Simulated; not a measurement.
# BiMg2Rh2LuSi2, PBE: a self-consistent calculation at fixed positions

Program: an electronic-structure code (development build), plane waves with its own PAW datasets. The cell is a stack of two films. It was generated, and needn't be a real material.

## Input

Lengths are in Å, energies in eV and positions fractional. Keys for the starting density, mixing and convergence are left out.

```yaml
crystal:
  lattice:
    - [5.223849, 0.009114, -0.000257]
    - [-1.905944, -3.92411, -0.002171]
    - [-0.000396, 0.004635, 8.058571]
  atoms:
    - { symbol: Bi, position: [0.614202, 0.705509, 0.236884] }
    - { symbol: Mg, position: [0.938754, 0.246613, 0.298313] }
    - { symbol: Mg, position: [0.28436, 0.939971, 0.106988] }
    - { symbol: Rh, position: [0.071323, 0.95694, 0.618632] }
    - { symbol: Rh, position: [0.22335, 0.487342, 0.821403] }
    - { symbol: Lu, position: [0.689109, 0.220053, 0.732343] }
    - { symbol: Si, position: [0.96981, 0.88302, 0.883035] }
    - { symbol: Si, position: [0.289173, 0.56879, 0.576933] }
kpoints:
  mp_grid: { grid: [4, 5, 3], shift: [0.0, 0.0, 0.5] }
magnetization:
  spin_polarized: false
scf:
  occupations: { method: fermi_dirac }
  lower_state_search: "off"
hamiltonian:
  pseudopotentials: { kind: paw }
  xc: pbe
basis:
  ecutwfc: 420
```

## Result

- Free energy: -45053.0271 eV per cell, -5631.6284 eV per atom (its zero depends on the PAW datasets)
- Energy extrapolated to zero smearing: -45052.9508 eV per cell
- Valence electrons: 102
- k-points at the start of the run: 31
- Spin: not polarised

Electrons near each atom are the smooth valence density's integral over a sphere (radii in Å: Bi 1.40, Mg 1.40, Rh 1.40, Lu 1.40, Si 1.40). The spheres may overlap, only waves up to 11 Å⁻¹ are summed, and the values aren't ionic charges.

| Atom | Electrons |
|---|---|
| Bi 1 | 13.10 |
| Mg 2 | 9.21 |
| Mg 3 | 9.13 |
| Rh 4 | 16.57 |
| Rh 5 | 16.73 |
| Lu 6 | 22.97 |
| Si 7 | 3.80 |
| Si 8 | 4.15 |

Long-wave Fourier components of the smooth valence density, as its integral over the cell times exp(-iG·r), in electrons:

| h k l | d, Å | Re | Im |
|---|---|---|---|
| 0 0 1 | 8.059 | -2.23 | 24.0 |
| 1 0 0 | 4.695 | 6.44 | 0.04 |
| 1 0 -1 | 4.058 | -11.8 | -13.4 |
| 1 0 1 | 4.056 | -6.49 | -2.31 |
| 0 0 2 | 4.029 | -40.0 | -11.7 |
| 1 -1 0 | 3.991 | -7.99 | 7.90 |
| 0 1 0 | 3.921 | 7.70 | -9.95 |
| 1 -1 1 | 3.577 | 0.09 | -12.0 |
| 1 -1 -1 | 3.575 | -11.6 | 17.8 |
| 0 1 -1 | 3.527 | -26.1 | 6.05 |
| 0 1 1 | 3.524 | 12.5 | 3.25 |
| 1 0 -2 | 3.058 | 7.58 | -19.7 |
| 1 0 2 | 3.057 | 4.88 | -18.4 |
| 1 -1 2 | 2.837 | -10.6 | -16.5 |

This state isn't known to be the ground state.
